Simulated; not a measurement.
# La, HSE06: a self-consistent calculation at fixed positions

Program: an electronic-structure code (development build), plane waves with its own PAW datasets. The cell is a known structure type with other elements put in, at an estimated volume. It was generated, and needn't be a real material.

## Input

Lengths are in Å, energies in eV and positions fractional. Keys for the starting density, mixing and convergence are left out.

```yaml
crystal:
  lattice:
    - [0.0, 2.661075, 2.661075]
    - [2.661075, 0.0, 2.661075]
    - [2.661075, 2.661075, 0.0]
  atoms:
    - { symbol: La, position: [0.0, 0.0, 0.0] }
kpoints:
  mp_grid: { grid: [4, 4, 4], shift: [0, 0, 0] }
magnetization:
  spin_polarized: false
scf:
  occupations: { method: fermi_dirac }
hamiltonian:
  pseudopotentials: { kind: paw }
  xc: hse06
basis:
  ecutwfc: 420
```

## Result

The hybrid ran on the mesh above. Its free energy and density were then corrected to a 6×6×6 mesh, by adding the change that a PBE run showed between the two meshes.

- Free energy: -6254.5139 eV per cell, -6254.5139 eV per atom (its zero depends on the PAW datasets)
- Valence electrons: 11
- k-points at the start of the run: 8
- Spin: not polarised

Electrons near each atom are the smooth valence density's integral over a sphere (radii in Å: La 1.40). The spheres may overlap, only waves up to 11 Å⁻¹ are summed, and the values aren't ionic charges.

| Atom | Electrons |
|---|---|
| La 1 | 8.21 |

Long-wave Fourier components of the smooth valence density, as its integral over the cell times exp(-iG·r), in electrons:

| h k l | d, Å | Re | Im |
|---|---|---|---|
| 0 0 1 | 3.073 | 4.05 | 0.00 |
| 0 1 0 | 3.073 | 4.05 | 0.00 |
| 1 0 0 | 3.073 | 4.05 | 0.00 |
| 1 1 1 | 3.073 | 4.05 | 0.00 |
| 0 1 1 | 2.661 | 3.14 | 0.00 |
| 1 0 1 | 2.661 | 3.14 | 0.00 |
| 1 1 0 | 2.661 | 3.14 | 0.00 |
| 0 1 -1 | 1.882 | 1.11 | 0.00 |
| 1 0 -1 | 1.882 | 1.11 | 0.00 |
| 1 1 2 | 1.882 | 1.11 | 0.00 |
| 1 2 1 | 1.882 | 1.11 | 0.00 |
| 1 -1 0 | 1.882 | 1.11 | 0.00 |
| 2 1 1 | 1.882 | 1.11 | 0.00 |
| 0 1 2 | 1.605 | 0.32 | 0.00 |

This state isn't known to be the ground state.
